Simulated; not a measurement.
# Cu12Zr, r2SCAN: a self-consistent calculation at fixed positions

Program: an electronic-structure code (development build), plane waves with its own PAW datasets. The cell is a known structure type with other elements put in, then strained and with its atoms displaced. It was generated, and needn't be a real material.

## Input

Lengths are in Å, energies in eV and positions fractional. Keys for the starting density, mixing and convergence are left out.

```yaml
crystal:
  lattice:
    - [0.006774, -0.057287, 4.565806]
    - [4.202054, -4.273223, 2.340708]
    - [4.209524, 4.287467, -2.328483]
  atoms:
    - { symbol: Cu, position: [0.566147, 0.788689, 0.774132] }
    - { symbol: Cu, position: [0.245901, 0.245627, 0.807271] }
    - { symbol: Cu, position: [0.505901, 0.235757, 0.258842] }
    - { symbol: Cu, position: [0.71709, 0.755978, 0.196202] }
    - { symbol: Zr, position: [0.012158, 0.984495, 0.98719] }
    - { symbol: Cu, position: [0.455305, 0.987023, 0.523787] }
    - { symbol: Cu, position: [0.530418, 0.465327, 0.989507] }
    - { symbol: Cu, position: [0.981977, 0.994426, 0.504105] }
    - { symbol: Cu, position: [0.937044, 0.53796, 0.983325] }
    - { symbol: Cu, position: [0.963837, 0.395255, 0.370343] }
    - { symbol: Cu, position: [0.365914, 0.614126, 0.346762] }
    - { symbol: Cu, position: [0.991889, 0.647853, 0.646437] }
    - { symbol: Cu, position: [0.623935, 0.370072, 0.655216] }
kpoints:
  mp_grid: { grid: [5, 3, 3], shift: [0.0, 0.0, 0.5] }
magnetization:
  spin_polarized: false
scf:
  occupations: { method: gaussian, width: 0.0991 }
  lower_state_search: "off"
hamiltonian:
  pseudopotentials: { kind: paw }
  xc: r2scan
basis:
  ecutwfc: 500
```

## Result

- Free energy: -83766.1872 eV per cell, -6443.5529 eV per atom (its zero depends on the PAW datasets)
- Energy extrapolated to zero smearing: -83766.1718 eV per cell
- Valence electrons: 240
- k-points at the start of the run: 23
- Spin: not polarised

Electrons near each atom are the smooth valence density's integral over a sphere (radii in Å: Cu 1.40, Zr 1.40). The spheres may overlap, only waves up to 11 Å⁻¹ are summed, and the values aren't ionic charges.

| Atom | Electrons |
|---|---|
| Cu 1 | 19.59 |
| Cu 2 | 18.94 |
| Cu 3 | 18.78 |
| Cu 4 | 19.03 |
| Zr 5 | 9.81 |
| Cu 6 | 19.32 |
| Cu 7 | 19.26 |
| Cu 8 | 19.00 |
| Cu 9 | 19.71 |
| Cu 10 | 18.76 |
| Cu 11 | 18.74 |
| Cu 12 | 18.91 |
| Cu 13 | 18.81 |

Long-wave Fourier components of the smooth valence density, as its integral over the cell times exp(-iG·r), in electrons:

| h k l | d, Å | Re | Im |
|---|---|---|---|
| 0 0 1 | 5.990 | -19.2 | 7.91 |
| 0 1 0 | 5.969 | -32.4 | 4.97 |
| 0 1 -1 | 4.251 | -26.8 | -3.93 |
| 0 1 1 | 4.206 | -28.2 | 7.23 |
| 1 1 -1 | 4.064 | -20.8 | 8.37 |
| 1 1 0 | 4.017 | -22.6 | -2.93 |
| 1 0 -1 | 4.007 | -11.1 | 4.38 |
| 1 0 0 | 3.981 | -17.1 | 16.7 |
| 0 0 2 | 2.995 | -3.03 | 7.99 |
| 0 2 0 | 2.985 | 5.06 | 8.75 |
| 1 1 -2 | 2.950 | 10.6 | -8.20 |
| 1 2 -1 | 2.949 | -5.44 | 8.03 |
| 1 2 0 | 2.924 | 6.59 | -19.2 |
| 1 0 -2 | 2.921 | 6.01 | -3.52 |

This state isn't known to be the ground state.
